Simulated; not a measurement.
# KScS2Se, BLYP: a self-consistent calculation at fixed positions

Program: an electronic-structure code (development build), plane waves with its own PAW datasets. The cell is a crystal's, with a point defect. It was generated, and needn't be a real material.

## Input

Lengths are in Å, energies in eV and positions fractional. Keys for the starting density, mixing and convergence are left out.

```yaml
crystal:
  lattice:
    - [4.239437, -0.004714, -0.013185]
    - [-2.123801, 3.672764, 0.033074]
    - [-0.022328, -2.388839, 8.030188]
  atoms:
    - { symbol: K, position: [0.996818, 0.003919, 0.984897] }
    - { symbol: Sc, position: [0.532897, 0.988329, 0.512229] }
    - { symbol: S, position: [0.245929, 0.479918, 0.695403] }
    - { symbol: S, position: [0.75684, 0.518583, 0.301279] }
    - { symbol: Se, position: [0.277528, 0.270589, 0.348189] }
kpoints:
  mp_grid: { grid: [5, 5, 3], shift: [0.0, 0.5, 0.0] }
magnetization:
  spin_polarized: false
scf:
  occupations: { method: fermi_dirac }
  lower_state_search: "off"
hamiltonian:
  pseudopotentials: { kind: paw }
  xc: blyp
basis:
  ecutwfc: 420
```

## Result

- Free energy: -10980.8158 eV per cell, -2196.1632 eV per atom (its zero depends on the PAW datasets)
- Energy extrapolated to zero smearing: -10980.8107 eV per cell
- Valence electrons: 48
- k-points at the start of the run: 38
- Spin: not polarised

Electrons near each atom are the smooth valence density's integral over a sphere (radii in Å: K 1.40, Sc 1.40, S 1.32, Se 1.40). The spheres may overlap, only waves up to 11 Å⁻¹ are summed, and the values aren't ionic charges.

| Atom | Electrons |
|---|---|
| K 1 | 7.84 |
| Sc 2 | 9.51 |
| S 3 | 5.28 |
| S 4 | 5.97 |
| Se 5 | 15.89 |

Long-wave Fourier components of the smooth valence density, as its integral over the cell times exp(-iG·r), in electrons:

| h k l | d, Å | Re | Im |
|---|---|---|---|
| 0 0 1 | 8.047 | -14.1 | -10.6 |
| 0 0 2 | 4.024 | 3.31 | 11.8 |
| 1 -1 0 | 3.639 | 11.7 | 1.77 |
| 1 0 0 | 3.627 | -2.97 | -10.5 |
| 0 1 -1 | 3.621 | 10.9 | 3.98 |
| 0 1 0 | 3.526 | 4.54 | -11.5 |
| 1 0 -1 | 3.507 | 17.1 | 4.07 |
| 1 -1 1 | 3.503 | -1.57 | -11.1 |
| 1 -1 -1 | 3.156 | 11.0 | 7.83 |
| 1 0 1 | 3.137 | 9.07 | 6.79 |
| 0 1 -2 | 3.116 | 6.38 | 5.35 |
| 0 1 1 | 2.942 | -7.00 | 7.64 |
| 1 0 -2 | 2.918 | -7.88 | 4.64 |
| 1 -1 2 | 2.906 | -1.22 | 13.9 |

This state isn't known to be the ground state.
